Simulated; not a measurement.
# MnAgF3, LDA with spin-orbit coupling: a self-consistent calculation at fixed positions

Program: an electronic-structure code (development build), plane waves with its own PAW datasets. The cell is a known structure type with other elements put in, then strained and with its atoms displaced. It was generated, and needn't be a real material.

## Input

Lengths are in Å, energies in eV and positions fractional. Keys for the starting density, mixing and convergence are left out.

```yaml
crystal:
  lattice:
    - [3.895804, 0.008591, 0.042259]
    - [0.008591, 3.862712, -0.005074]
    - [0.042259, -0.005074, 3.907857]
  atoms:
    - { symbol: Mn, position: [0.503168, 0.505526, 0.487196], spin: 4.5, spin_axis: [-0.05442, 0.04496, -0.99751] }
    - { symbol: Ag, position: [0.00378, 0.001742, 0.010512] }
    - { symbol: F, position: [0.493388, 0.478617, 0.997819] }
    - { symbol: F, position: [0.996127, 0.48509, 0.498938] }
    - { symbol: F, position: [0.49326, 0.009421, 0.512201] }
kpoints:
  mp_grid: { grid: [5, 5, 5], shift: [0.5, 0.5, 0.0] }
magnetization:
  noncollinear: true
  spin_orbit: true
scf:
  occupations: { method: gaussian, width: 0.0282 }
hamiltonian:
  pseudopotentials: { kind: paw_fr }
  xc: lda
basis:
  ecutwfc: 420
```

## Result

- Free energy: -13682.1850 eV per cell, -2736.4370 eV per atom (its zero depends on the PAW datasets)
- Energy extrapolated to zero smearing: -13682.1847 eV per cell
- Valence electrons: 55
- k-points at the start of the run: 125
- Spin: spinor wavefunctions
- Total spin moment of the cell: about (-0.2, 0.2, -4.7) μB

Electrons near each atom are the smooth valence density's integral over a sphere (radii in Å: Mn 1.40, Ag 1.40, F 0.96). The spheres may overlap, only waves up to 11 Å⁻¹ are summed, and the values aren't ionic charges. The spin moments are the program's own, under a smooth weight round each atom that overlaps its neighbours', so an atom can show some of a neighbour's spin and they needn't add up to the total.

| Atom | Electrons | Spin moment (x, y, z), μB |
|---|---|---|
| Mn 1 | 15.16 | -0.22, 0.18, -4.00 |
| Ag 2 | 17.80 | 0.00, 0.00, -0.01 |
| F 3 | 6.73 | -0.03, 0.02, -0.49 |
| F 4 | 6.73 | -0.03, 0.02, -0.49 |
| F 5 | 6.73 | -0.03, 0.02, -0.52 |

Long-wave Fourier components of the smooth valence density, as its integral over the cell times exp(-iG·r), in electrons:

| h k l | d, Å | Re | Im |
|---|---|---|---|
| 0 0 1 | 3.907 | -2.98 | -1.41 |
| 1 0 0 | 3.895 | -3.00 | -0.47 |
| 0 1 0 | 3.863 | -2.93 | -1.48 |
| 1 0 1 | 2.789 | 16.5 | -1.11 |
| 0 1 -1 | 2.751 | 16.4 | -0.73 |
| 1 1 0 | 2.749 | 16.4 | -0.56 |
| 0 1 1 | 2.743 | 16.4 | -0.01 |
| 1 -1 0 | 2.737 | 16.4 | -0.66 |
| 1 0 -1 | 2.729 | 16.2 | -0.10 |
| 1 1 1 | 2.263 | 14.6 | -0.23 |
| 1 -1 1 | 2.260 | 14.8 | -2.11 |
| 1 1 -1 | 2.234 | 14.6 | 2.91 |
| 1 -1 -1 | 2.224 | 14.4 | 1.05 |
| 0 0 2 | 1.954 | 27.0 | -0.32 |

This state isn't known to be the ground state.
